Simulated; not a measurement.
# Co2K2Li4O4, r2SCAN: a self-consistent calculation at fixed positions

Program: an electronic-structure code (development build), plane waves with its own PAW datasets. The cell is a known structure type with other elements put in, at an estimated volume. It was generated, and needn't be a real material.

## Input

Lengths are in Å, energies in eV and positions fractional. Keys for the starting density, mixing and convergence are left out.

```yaml
crystal:
  lattice:
    - [4.04080486, 4.04080486, 0.0]
    - [-4.04080486, 4.04080486, 0.0]
    - [2.02040193, 2.02040193, -5.08532553]
  atoms:
    - { symbol: Co, position: [0.0, 0.0, 0.0] }
    - { symbol: Co, position: [0.5, 0.5, 0.0] }
    - { symbol: K, position: [0.081, 0.5, 0.838] }
    - { symbol: K, position: [0.581, 0.0, 0.838] }
    - { symbol: Li, position: [0.016, 0.25, 0.468] }
    - { symbol: Li, position: [0.516, 0.75, 0.468] }
    - { symbol: Li, position: [0.016, 0.75, 0.468] }
    - { symbol: Li, position: [0.516, 0.25, 0.468] }
    - { symbol: O, position: [0.333, 0.5, 0.334] }
    - { symbol: O, position: [0.833, 0.0, 0.334] }
    - { symbol: O, position: [0.159, 0.0, 0.682] }
    - { symbol: O, position: [0.659, 0.5, 0.682] }
kpoints:
  mp_grid: { grid: [4, 3, 4], shift: [0.0, 0.0, 0.5] }
magnetization:
  spin_polarized: true
scf:
  occupations: { method: methfessel_paxton, width: 0.1477 }
hamiltonian:
  pseudopotentials: { kind: paw }
  xc: r2scan
basis:
  ecutwfc: 500
```

## Result

- Free energy: -16447.7026 eV per cell, -1370.6419 eV per atom (its zero depends on the PAW datasets)
- Energy extrapolated to zero smearing: -16447.7026 eV per cell
- Valence electrons: 88
- k-points at the start of the run: 24 (the crystal's symmetry wasn't imposed)
- Spin: collinear
- Total spin moment of the cell: about 0.0 μB

Electrons near each atom are the smooth valence density's integral over a sphere (radii in Å: Co 1.39, K 1.40, Li 1.40, O 0.95). The spheres may overlap, only waves up to 11 Å⁻¹ are summed, and the values aren't ionic charges. The spin moments are the program's own, from other spheres that don't overlap.

| Atom | Electrons | Spin moment, μB |
|---|---|---|
| Co 1 | 18.13 | 1.57 |
| Co 2 | 18.13 | -1.57 |
| K 3 | 7.98 | 0.00 |
| K 4 | 7.98 | 0.00 |
| Li 5 | 2.81 | 0.00 |
| Li 6 | 2.81 | 0.00 |
| Li 7 | 2.81 | 0.00 |
| Li 8 | 2.81 | 0.00 |
| O 9 | 5.78 | -0.10 |
| O 10 | 5.78 | 0.10 |
| O 11 | 5.82 | 0.12 |
| O 12 | 5.82 | -0.12 |

Long-wave Fourier components of the smooth valence density, as its integral over the cell times exp(-iG·r), in electrons:

| h k l | d, Å | Re | Im |
|---|---|---|---|
| 0 0 1 | 5.085 | 18.3 | 10.6 |
| 1 1 0 | 3.755 | 27.8 | 6.18 |
| 1 -1 0 | 3.755 | 27.8 | 6.18 |
| 1 1 1 | 3.755 | 27.8 | -6.18 |
| 1 -1 1 | 3.755 | 27.8 | -6.18 |
| 0 2 0 | 2.857 | 44.3 | 0.00 |
| 2 0 1 | 2.857 | 44.3 | 0.00 |
| 1 1 -1 | 2.597 | 6.63 | 7.46 |
| 1 -1 -1 | 2.597 | 6.63 | 7.46 |
| 1 1 2 | 2.597 | 6.63 | -7.46 |
| 1 -1 2 | 2.597 | 6.63 | -7.46 |
| 0 0 2 | 2.543 | 16.8 | 11.3 |
| 2 0 0 | 2.491 | 26.1 | -8.83 |
| 0 2 1 | 2.491 | 26.1 | 8.83 |

This state isn't known to be the ground state.
